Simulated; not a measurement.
# Fe2F4, HSE06: a self-consistent calculation at fixed positions

Program: an electronic-structure code (development build), plane waves with its own PAW datasets. The cell is a known structure type with other elements put in, at an estimated volume. It was generated, and needn't be a real material.

## Input

Lengths are in Å, energies in eV and positions fractional. Keys for the starting density, mixing and convergence are left out.

```yaml
crystal:
  lattice:
    - [4.483737, 0.0, 0.0]
    - [0.0, 4.483737, 0.0]
    - [0.0, 0.0, 2.960062]
  atoms:
    - { symbol: Fe, position: [0.0, 0.0, 0.0] }
    - { symbol: Fe, position: [0.5, 0.5, 0.5] }
    - { symbol: F, position: [0.303, 0.303, 0.0] }
    - { symbol: F, position: [0.197, 0.803, 0.5] }
    - { symbol: F, position: [0.697, 0.697, 0.0] }
    - { symbol: F, position: [0.803, 0.197, 0.5] }
kpoints:
  mp_grid: { grid: [3, 3, 4], shift: [0, 0, 0] }
magnetization:
  spin_polarized: false
scf:
  occupations: { method: gaussian, width: 0.1717 }
hamiltonian:
  pseudopotentials: { kind: paw }
  xc: hse06
basis:
  ecutwfc: 420
```

## Result

The hybrid ran on the mesh above. Its free energy and density were then corrected to a 4×4×6 mesh, by adding the change that a PBE run showed between the two meshes.

- Free energy: -12190.5394 eV per cell, -2031.7566 eV per atom (its zero depends on the PAW datasets)
- Valence electrons: 60
- k-points at the start of the run: 9
- Spin: not polarised

Electrons near each atom are the smooth valence density's integral over a sphere (radii in Å: Fe 1.40, F 0.96). The spheres may overlap, only waves up to 11 Å⁻¹ are summed, and the values aren't ionic charges.

| Atom | Electrons |
|---|---|
| Fe 1 | 16.45 |
| Fe 2 | 16.45 |
| F 3 | 6.83 |
| F 4 | 6.83 |
| F 5 | 6.83 |
| F 6 | 6.83 |

Long-wave Fourier components of the smooth valence density, as its integral over the cell times exp(-iG·r), in electrons:

| h k l | d, Å | Re | Im |
|---|---|---|---|
| 1 1 0 | 3.171 | 25.8 | 0.00 |
| 1 -1 0 | 3.171 | 25.8 | 0.00 |
| 0 1 1 | 2.470 | 13.9 | 0.00 |
| 0 1 -1 | 2.470 | 13.9 | 0.00 |
| 1 0 1 | 2.470 | 13.9 | 0.00 |
| 1 0 -1 | 2.470 | 13.9 | 0.00 |
| 0 2 0 | 2.242 | 4.77 | 0.00 |
| 2 0 0 | 2.242 | 4.77 | 0.00 |
| 1 1 1 | 2.164 | -15.5 | 0.00 |
| 1 1 -1 | 2.164 | -15.5 | 0.00 |
| 1 -1 1 | 2.164 | 15.5 | 0.00 |
| 1 -1 -1 | 2.164 | 15.5 | 0.00 |
| 1 2 0 | 2.005 | 9.37 | 0.00 |
| 1 -2 0 | 2.005 | -9.37 | 0.00 |

This state isn't known to be the ground state.
